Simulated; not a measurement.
# Sr2Bi4P4, r2SCAN: a self-consistent calculation at fixed positions

Program: an electronic-structure code (development build), plane waves with its own PAW datasets. The cell is a known structure type with other elements put in, then strained and with its atoms displaced. It was generated, and needn't be a real material.

## Input

Lengths are in Å, energies in eV and positions fractional. Keys for the starting density, mixing and convergence are left out.

```yaml
crystal:
  lattice:
    - [2.179112, 3.786192, 0.011952]
    - [-2.155817, 3.772743, 0.012275]
    - [-0.001404, 0.060849, 19.049452]
  atoms:
    - { symbol: Sr, position: [0.966667, 0.965324, 0.486944] }
    - { symbol: Sr, position: [0.997771, 0.928866, 0.019886] }
    - { symbol: Bi, position: [0.625365, 0.701283, 0.318796] }
    - { symbol: Bi, position: [0.257972, 0.37954, 0.830961] }
    - { symbol: Bi, position: [0.617262, 0.760906, 0.165222] }
    - { symbol: Bi, position: [0.308385, 0.349587, 0.681292] }
    - { symbol: P, position: [0.37236, 0.275091, 0.395763] }
    - { symbol: P, position: [0.68513, 0.573651, 0.890178] }
    - { symbol: P, position: [0.355249, 0.306834, 0.107066] }
    - { symbol: P, position: [0.611803, 0.671371, 0.608899] }
kpoints:
  mp_grid: { grid: [5, 5, 1], shift: [0.5, 0.5, 0.0] }
magnetization:
  spin_polarized: false
scf:
  occupations: { method: fermi_dirac }
  lower_state_search: "off"
hamiltonian:
  pseudopotentials: { kind: paw }
  xc: r2scan
basis:
  ecutwfc: 500
```

## Result

- Free energy: -59791.7542 eV per cell, -5979.1754 eV per atom (its zero depends on the PAW datasets)
- Energy extrapolated to zero smearing: -59791.6848 eV per cell
- Valence electrons: 100
- k-points at the start of the run: 13
- Spin: not polarised

Electrons near each atom are the smooth valence density's integral over a sphere (radii in Å: Sr 1.40, Bi 1.40, P 1.39). The spheres may overlap, only waves up to 11 Å⁻¹ are summed, and the values aren't ionic charges.

| Atom | Electrons |
|---|---|
| Sr 1 | 8.01 |
| Sr 2 | 8.03 |
| Bi 3 | 12.77 |
| Bi 4 | 12.91 |
| Bi 5 | 13.00 |
| Bi 6 | 12.77 |
| P 7 | 4.44 |
| P 8 | 4.44 |
| P 9 | 4.68 |
| P 10 | 4.28 |

Long-wave Fourier components of the smooth valence density, as its integral over the cell times exp(-iG·r), in electrons:

| h k l | d, Å | Re | Im |
|---|---|---|---|
| 0 0 1 | 19.049 | 2.21 | -1.65 |
| 0 0 2 | 9.525 | -10.5 | -1.10 |
| 0 0 3 | 6.350 | -1.56 | -6.06 |
| 0 0 4 | 4.762 | -14.4 | -1.48 |
| 0 0 5 | 3.810 | -6.74 | -5.82 |
| 1 1 0 | 3.779 | -16.4 | 4.32 |
| 1 0 0 | 3.770 | -13.2 | -3.91 |
| 0 1 0 | 3.750 | -9.06 | 6.47 |
| 1 1 1 | 3.712 | -22.7 | 0.68 |
| 1 1 -1 | 3.703 | 18.4 | 0.50 |
| 1 0 1 | 3.701 | 24.6 | 6.52 |
| 1 0 -1 | 3.697 | -21.7 | -8.81 |
| 0 1 1 | 3.682 | 23.1 | -10.0 |
| 0 1 -1 | 3.677 | -25.4 | 13.0 |

This state isn't known to be the ground state.
